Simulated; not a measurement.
# PbTe, r2SCAN0: a self-consistent calculation at fixed positions

Program: an electronic-structure code (development build), plane waves with its own PAW datasets. The cell is a known structure type with other elements put in, then strained and with its atoms displaced. It was generated, and needn't be a real material.

## Input

Lengths are in Å, energies in eV and positions fractional. Keys for the starting density, mixing and convergence are left out.

```yaml
crystal:
  lattice:
    - [0.042624, 3.071224, 3.129103]
    - [3.160574, -0.102637, 3.274365]
    - [3.100775, 3.156686, -0.042838]
  atoms:
    - { symbol: Pb, position: [0.090281, 0.893402, 0.910765] }
    - { symbol: Te, position: [0.416687, 0.601073, 0.467802] }
kpoints:
  mp_grid: { grid: [4, 3, 3], shift: [0, 0, 0] }
magnetization:
  spin_polarized: false
scf:
  occupations: { method: fermi_dirac }
hamiltonian:
  pseudopotentials: { kind: paw }
  xc: r2scan0
basis:
  ecutwfc: 500
```

## Result

The hybrid ran on the mesh above. Its free energy and density were then corrected to a 5×5×5 mesh, by adding the change that an r2SCAN run showed between the two meshes.

- Free energy: -18911.5561 eV per cell, -9455.7781 eV per atom (its zero depends on the PAW datasets)
- Valence electrons: 30
- k-points at the start of the run: 19
- Spin: not polarised

Electrons near each atom are the smooth valence density's integral over a sphere (radii in Å: Pb 1.40, Te 1.40). The spheres may overlap, only waves up to 11 Å⁻¹ are summed, and the values aren't ionic charges.

| Atom | Electrons |
|---|---|
| Pb 1 | 12.28 |
| Te 2 | 14.45 |

Long-wave Fourier components of the smooth valence density, as its integral over the cell times exp(-iG·r), in electrons:

| h k l | d, Å | Re | Im |
|---|---|---|---|
| 0 1 0 | 3.770 | -1.80 | 12.2 |
| 0 0 1 | 3.677 | -3.19 | 2.52 |
| 1 1 1 | 3.615 | -3.85 | 4.43 |
| 1 0 0 | 3.550 | -1.91 | -9.98 |
| 1 1 0 | 3.218 | 18.0 | -0.30 |
| 1 0 1 | 3.161 | 15.3 | 6.53 |
| 0 1 1 | 3.108 | 11.5 | 3.05 |
| 0 1 -1 | 2.324 | 10.3 | -4.77 |
| 1 2 1 | 2.272 | 7.24 | 1.46 |
| 1 -1 0 | 2.221 | 4.37 | 1.46 |
| 1 1 2 | 2.212 | 8.22 | 6.65 |
| 1 0 -1 | 2.200 | 8.54 | -2.37 |
| 2 1 1 | 2.192 | 10.5 | 4.35 |
| 1 2 0 | 1.982 | -1.24 | 7.03 |

This state isn't known to be the ground state.
